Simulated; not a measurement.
# Ba4As2, PBE: a self-consistent calculation at fixed positions

Program: an electronic-structure code (development build), plane waves with its own PAW datasets. The cell is a slab in vacuum. It was generated, and needn't be a real material.

## Input

Lengths are in Å, energies in eV and positions fractional. Keys for the starting density, mixing and convergence are left out.

```yaml
crystal:
  lattice:
    - [5.026502, 0.0, 0.0]
    - [2.146811, 9.078444, 0.0]
    - [0.0, 0.0, 14.161585]
  atoms:
    - { symbol: Ba, position: [0.890832, 0.114005, 0.313188] }
    - { symbol: Ba, position: [0.454094, 0.049191, 0.140045] }
    - { symbol: Ba, position: [0.250405, 0.436211, 0.253159] }
    - { symbol: Ba, position: [0.662163, 0.664863, 0.02523] }
    - { symbol: As, position: [0.058105, 0.797639, 0.186874] }
    - { symbol: As, position: [0.849402, 0.302489, 0.100975] }
kpoints:
  mp_grid: { grid: [4, 2, 1], shift: [0.0, 0.0, 0.0] }
magnetization:
  spin_polarized: false
scf:
  occupations: { method: fermi_dirac }
  lower_state_search: "off"
hamiltonian:
  pseudopotentials: { kind: paw }
  xc: pbe
basis:
  ecutwfc: 420
```

## Result

- Free energy: -33512.6174 eV per cell, -5585.4362 eV per atom (its zero depends on the PAW datasets)
- Energy extrapolated to zero smearing: -33512.5455 eV per cell
- Valence electrons: 70
- k-points at the start of the run: 6
- Spin: not polarised

Electrons near each atom are the smooth valence density's integral over a sphere (radii in Å: Ba 1.40, As 1.40). The spheres may overlap, only waves up to 11 Å⁻¹ are summed, and the values aren't ionic charges.

| Atom | Electrons |
|---|---|
| Ba 1 | 7.37 |
| Ba 2 | 7.38 |
| Ba 3 | 7.34 |
| Ba 4 | 7.31 |
| As 5 | 13.88 |
| As 6 | 13.88 |

Long-wave Fourier components of the smooth valence density, as its integral over the cell times exp(-iG·r), in electrons:

| h k l | d, Å | Re | Im |
|---|---|---|---|
| 0 0 1 | 14.162 | 29.1 | -49.3 |
| 0 1 0 | 9.078 | 2.07 | -4.32 |
| 0 1 1 | 7.643 | -7.70 | -2.95 |
| 0 1 -1 | 7.643 | 0.82 | 6.38 |
| 0 0 2 | 7.081 | -13.3 | -28.0 |
| 0 1 2 | 5.583 | -5.73 | -1.30 |
| 0 1 -2 | 5.583 | -6.36 | -0.45 |
| 1 0 0 | 4.892 | 15.1 | 6.97 |
| 1 1 0 | 4.791 | 9.98 | -0.16 |
| 0 0 3 | 4.721 | -9.96 | -4.64 |
| 1 0 1 | 4.623 | 1.17 | -5.34 |
| 1 0 -1 | 4.623 | 3.36 | 23.7 |
| 0 2 0 | 4.539 | -13.8 | 4.74 |
| 1 1 1 | 4.538 | 7.98 | -18.9 |

This state isn't known to be the ground state.
